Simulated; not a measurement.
# Pt4Yb4Ge4, revPBE: a self-consistent calculation at fixed positions

Program: an electronic-structure code (development build), plane waves with its own PAW datasets. The cell is a known structure type with other elements put in, at an estimated volume. It was generated, and needn't be a real material.

## Input

Lengths are in Å, energies in eV and positions fractional. Keys for the starting density, mixing and convergence are left out.

```yaml
crystal:
  lattice:
    - [6.277873, 0.0, 0.0]
    - [0.0, 6.277873, 0.0]
    - [0.0, 0.0, 6.277873]
  atoms:
    - { symbol: Pt, position: [0.41819, 0.41819, 0.41819] }
    - { symbol: Pt, position: [0.08181, 0.58181, 0.91819] }
    - { symbol: Pt, position: [0.91819, 0.08181, 0.58181] }
    - { symbol: Pt, position: [0.58181, 0.91819, 0.08181] }
    - { symbol: Yb, position: [0.13207, 0.13207, 0.13207] }
    - { symbol: Yb, position: [0.36793, 0.86793, 0.63207] }
    - { symbol: Yb, position: [0.63207, 0.36793, 0.86793] }
    - { symbol: Yb, position: [0.86793, 0.63207, 0.36793] }
    - { symbol: Ge, position: [0.83351, 0.83351, 0.83351] }
    - { symbol: Ge, position: [0.66649, 0.16649, 0.33351] }
    - { symbol: Ge, position: [0.33351, 0.66649, 0.16649] }
    - { symbol: Ge, position: [0.16649, 0.33351, 0.66649] }
kpoints:
  mp_grid: { grid: [3, 3, 3], shift: [0.0, 0.0, 0.0] }
magnetization:
  spin_polarized: false
scf:
  occupations: { method: gaussian, width: 0.1324 }
  lower_state_search: "off"
hamiltonian:
  pseudopotentials: { kind: paw }
  xc: revpbe
basis:
  ecutwfc: 420
```

## Result

- Free energy: -122550.6319 eV per cell, -10212.5527 eV per atom (its zero depends on the PAW datasets)
- Energy extrapolated to zero smearing: -122550.5932 eV per cell
- Valence electrons: 224
- k-points at the start of the run: 4
- Spin: not polarised

Electrons near each atom are the smooth valence density's integral over a sphere (radii in Å: Pt 1.40, Yb 1.40, Ge 1.40). The spheres may overlap, only waves up to 11 Å⁻¹ are summed, and the values aren't ionic charges.

| Atom | Electrons |
|---|---|
| Pt 1 | 17.37 |
| Pt 2 | 17.37 |
| Pt 3 | 17.37 |
| Pt 4 | 17.37 |
| Yb 5 | 22.03 |
| Yb 6 | 22.03 |
| Yb 7 | 22.03 |
| Yb 8 | 22.03 |
| Ge 9 | 13.69 |
| Ge 10 | 13.69 |
| Ge 11 | 13.69 |
| Ge 12 | 13.69 |

Long-wave Fourier components of the smooth valence density, as its integral over the cell times exp(-iG·r), in electrons:

| h k l | d, Å | Re | Im |
|---|---|---|---|
| 0 1 1 | 4.439 | 0.00 | 5.17 |
| 0 1 -1 | 4.439 | 0.00 | 5.17 |
| 1 0 1 | 4.439 | 0.00 | 5.17 |
| 1 0 -1 | 4.439 | 0.00 | -5.17 |
| 1 1 0 | 4.439 | 0.00 | 5.17 |
| 1 -1 0 | 4.439 | 0.00 | 5.17 |
| 1 1 1 | 3.624 | -5.81 | 7.46 |
| 1 1 -1 | 3.624 | -5.81 | -7.46 |
| 1 -1 1 | 3.624 | -5.81 | -7.46 |
| 1 -1 -1 | 3.624 | -5.81 | 7.46 |
| 0 0 2 | 3.139 | -2.38 | 0.00 |
| 0 2 0 | 3.139 | -2.38 | 0.00 |
| 2 0 0 | 3.139 | -2.38 | 0.00 |
| 0 1 2 | 2.808 | 0.00 | -56.7 |

This state isn't known to be the ground state.
